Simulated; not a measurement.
# Pt4Na2, PBE: a self-consistent calculation at fixed positions

Program: an electronic-structure code (development build), plane waves with its own PAW datasets. The cell is strained, with displaced atoms. It was generated, and needn't be a real material.

## Input

Lengths are in Å, energies in eV and positions fractional. Keys for the starting density, mixing and convergence are left out.

```yaml
crystal:
  lattice:
    - [-0.005021, 3.766456, 3.651234]
    - [3.860756, -0.062342, 3.708555]
    - [3.794784, 3.757805, 0.00363]
  atoms:
    - { symbol: Pt, position: [0.486303, 0.528364, 0.467121] }
    - { symbol: Pt, position: [0.033272, 0.497624, 0.499866] }
    - { symbol: Pt, position: [0.497539, 0.522685, 0.986493] }
    - { symbol: Pt, position: [0.518671, 0.96736, 0.514401] }
    - { symbol: Na, position: [0.138553, 0.104683, 0.155879] }
    - { symbol: Na, position: [0.91812, 0.884932, 0.853502] }
kpoints:
  mp_grid: { grid: [4, 4, 4], shift: [0.0, 0.5, 0.0] }
magnetization:
  spin_polarized: false
scf:
  occupations: { method: fermi_dirac }
  lower_state_search: "off"
hamiltonian:
  pseudopotentials: { kind: paw }
  xc: pbe
basis:
  ecutwfc: 420
```

## Result

- Free energy: -53066.0346 eV per cell, -8844.3391 eV per atom (its zero depends on the PAW datasets)
- Energy extrapolated to zero smearing: -53065.9852 eV per cell
- Valence electrons: 90
- k-points at the start of the run: 32
- Spin: not polarised

Electrons near each atom are the smooth valence density's integral over a sphere (radii in Å: Pt 1.40, Na 1.40). The spheres may overlap, only waves up to 11 Å⁻¹ are summed, and the values aren't ionic charges.

| Atom | Electrons |
|---|---|
| Pt 1 | 17.20 |
| Pt 2 | 17.17 |
| Pt 3 | 17.17 |
| Pt 4 | 17.11 |
| Na 5 | 8.40 |
| Na 6 | 8.41 |

Long-wave Fourier components of the smooth valence density, as its integral over the cell times exp(-iG·r), in electrons:

| h k l | d, Å | Re | Im |
|---|---|---|---|
| 0 1 0 | 4.419 | -16.4 | 7.54 |
| 1 0 0 | 4.329 | -16.6 | -4.75 |
| 1 1 1 | 4.324 | 17.4 | -3.06 |
| 0 0 1 | 4.319 | -18.7 | -0.70 |
| 0 1 1 | 3.829 | -0.91 | -0.16 |
| 1 0 1 | 3.792 | -1.51 | 2.67 |
| 1 1 0 | 3.677 | 2.79 | -1.84 |
| 1 -1 0 | 2.720 | 12.6 | 6.79 |
| 1 2 1 | 2.674 | -12.1 | 6.64 |
| 1 1 2 | 2.670 | -12.4 | 8.75 |
| 0 1 -1 | 2.659 | 11.9 | -3.34 |
| 1 0 -1 | 2.631 | 12.0 | -0.49 |
| 2 1 1 | 2.622 | -12.4 | 3.86 |
| 0 2 1 | 2.324 | -23.9 | -3.54 |

This state isn't known to be the ground state.
